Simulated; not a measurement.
# F8Ag2Na2As, r2SCAN: a self-consistent calculation at fixed positions

Program: an electronic-structure code (development build), plane waves with its own PAW datasets. The cell is a crystal's, with a point defect. It was generated, and needn't be a real material.

## Input

Lengths are in Å, energies in eV and positions fractional. Keys for the starting density, mixing and convergence are left out.

```yaml
crystal:
  lattice:
    - [0.000388, 5.87587, -0.000922]
    - [5.875113, 0.000388, -0.000678]
    - [2.938397, 2.939008, -5.599295]
  atoms:
    - { symbol: F, position: [0.803323, 0.288271, 0.751712] }
    - { symbol: F, position: [0.288246, 0.45774, 0.743203] }
    - { symbol: F, position: [0.471513, 0.941277, 0.743722] }
    - { symbol: F, position: [0.953943, 0.801788, 0.736916] }
    - { symbol: F, position: [0.706829, 0.542801, 0.247423] }
    - { symbol: F, position: [0.19381, 0.69444, 0.260624] }
    - { symbol: F, position: [0.063389, 0.201221, 0.250403] }
    - { symbol: F, position: [0.542305, 0.040271, 0.252604] }
    - { symbol: Ag, position: [0.500766, 0.023978, 0.98435] }
    - { symbol: Ag, position: [0.005473, 0.492377, 0.005745] }
    - { symbol: Na, position: [0.255674, 0.253821, 0.503291] }
    - { symbol: Na, position: [0.742085, 0.751942, 0.492541] }
    - { symbol: As, position: [0.442939, 0.567462, 0.970749] }
kpoints:
  mp_grid: { grid: [4, 4, 3], shift: [0.5, 0.5, 0.5] }
magnetization:
  spin_polarized: false
scf:
  occupations: { method: gaussian, width: 0.046 }
  lower_state_search: "off"
hamiltonian:
  pseudopotentials: { kind: paw }
  xc: r2scan
total_charge: -1
basis:
  ecutwfc: 500
```

## Result

- Free energy: -29519.3209 eV per cell, -2270.7170 eV per atom (its zero depends on the PAW datasets)
- Energy extrapolated to zero smearing: -29519.3186 eV per cell
- Valence electrons: 128
- k-points at the start of the run: 24
- Spin: not polarised

Electrons near each atom are the smooth valence density's integral over a sphere (radii in Å: F 0.96, Ag 1.40, Na 1.40, As 1.40). The spheres may overlap, only waves up to 11 Å⁻¹ are summed, and the values aren't ionic charges.

| Atom | Electrons |
|---|---|
| F 1 | 6.76 |
| F 2 | 6.73 |
| F 3 | 6.73 |
| F 4 | 6.69 |
| F 5 | 6.73 |
| F 6 | 6.68 |
| F 7 | 6.72 |
| F 8 | 6.72 |
| Ag 9 | 18.50 |
| Ag 10 | 18.51 |
| Na 11 | 8.21 |
| Na 12 | 8.25 |
| As 13 | 13.62 |

Long-wave Fourier components of the smooth valence density, as its integral over the cell times exp(-iG·r), in electrons:

| h k l | d, Å | Re | Im |
|---|---|---|---|
| 0 0 1 | 5.598 | 28.2 | 3.02 |
| 1 0 1 | 5.204 | -11.1 | -8.02 |
| 0 1 1 | 5.203 | -12.2 | 1.46 |
| 1 0 0 | 5.202 | -11.7 | -4.94 |
| 0 1 0 | 5.202 | -11.7 | 2.48 |
| 1 1 1 | 4.155 | -15.0 | 2.94 |
| 1 -1 0 | 4.154 | -17.7 | 9.17 |
| 1 1 2 | 3.337 | -29.1 | 3.67 |
| 1 -1 1 | 3.336 | -36.4 | 6.13 |
| 1 -1 -1 | 3.336 | -29.3 | 6.18 |
| 1 1 0 | 3.336 | -31.2 | 1.90 |
| 1 0 2 | 3.151 | -9.01 | -10.9 |
| 0 1 2 | 3.151 | -10.6 | 1.06 |
| 0 1 -1 | 3.150 | -8.81 | 0.35 |

This state isn't known to be the ground state.
